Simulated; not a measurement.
# O7Mg2Br2, r2SCAN: a self-consistent calculation at fixed positions

Program: an electronic-structure code (development build), plane waves with its own PAW datasets. The cell is a known structure type with other elements put in, at an estimated volume. It was generated, and needn't be a real material.

## Input

Lengths are in Å, energies in eV and positions fractional. Keys for the starting density, mixing and convergence are left out.

```yaml
crystal:
  lattice:
    - [3.459029, 4.413061, 0.0]
    - [3.459029, -4.413061, 0.0]
    - [1.169546, 0.0, -4.663038]
  atoms:
    - { symbol: O, position: [0.0, 0.0, 0.0] }
    - { symbol: O, position: [0.388, 0.078, 0.29] }
    - { symbol: O, position: [0.922, 0.612, 0.71] }
    - { symbol: O, position: [0.612, 0.922, 0.71] }
    - { symbol: O, position: [0.078, 0.388, 0.29] }
    - { symbol: Mg, position: [0.306, 0.694, 0.5] }
    - { symbol: Mg, position: [0.694, 0.306, 0.5] }
    - { symbol: Br, position: [0.217, 0.217, 0.105] }
    - { symbol: Br, position: [0.783, 0.783, 0.895] }
    - { symbol: O, position: [0.405, 0.405, 0.778] }
    - { symbol: O, position: [0.595, 0.595, 0.222] }
kpoints:
  mp_grid: { grid: [4, 4, 4], shift: [0.5, 0.5, 0.5] }
magnetization:
  spin_polarized: false
scf:
  occupations: { method: fermi_dirac }
  lower_state_search: "off"
hamiltonian:
  pseudopotentials: { kind: paw }
  xc: r2scan
basis:
  ecutwfc: 500
```

## Result

- Free energy: -13402.2080 eV per cell, -1218.3825 eV per atom (its zero depends on the PAW datasets)
- Energy extrapolated to zero smearing: -13402.1912 eV per cell
- Valence electrons: 76
- k-points at the start of the run: 20
- Spin: not polarised

Electrons near each atom are the smooth valence density's integral over a sphere (radii in Å: O 0.95, Mg 1.40, Br 1.40). The spheres may overlap, only waves up to 11 Å⁻¹ are summed, and the values aren't ionic charges.

| Atom | Electrons |
|---|---|
| O 1 | 6.00 |
| O 2 | 5.85 |
| O 3 | 5.85 |
| O 4 | 5.85 |
| O 5 | 5.85 |
| Mg 6 | 9.05 |
| Mg 7 | 9.05 |
| Br 8 | 8.80 |
| Br 9 | 8.80 |
| O 10 | 5.76 |
| O 11 | 5.76 |

Long-wave Fourier components of the smooth valence density, as its integral over the cell times exp(-iG·r), in electrons:

| h k l | d, Å | Re | Im |
|---|---|---|---|
| 0 1 0 | 5.342 | -6.37 | 0.00 |
| 1 0 0 | 5.342 | -6.37 | 0.00 |
| 0 0 1 | 4.663 | -7.71 | 0.00 |
| 1 -1 0 | 4.413 | 4.19 | 0.00 |
| 0 1 1 | 3.908 | 0.14 | 0.00 |
| 1 0 1 | 3.908 | 0.14 | 0.00 |
| 1 1 0 | 3.355 | -1.24 | 0.00 |
| 0 1 -1 | 3.218 | 17.1 | 0.00 |
| 1 0 -1 | 3.218 | 17.1 | 0.00 |
| 1 -1 1 | 3.205 | 23.4 | 0.00 |
| 1 -1 -1 | 3.205 | 23.4 | 0.00 |
| 1 1 1 | 3.105 | -22.0 | 0.00 |
| 1 -2 0 | 2.694 | 8.05 | 0.00 |
| 2 -1 0 | 2.694 | 8.05 | 0.00 |

This state isn't known to be the ground state.
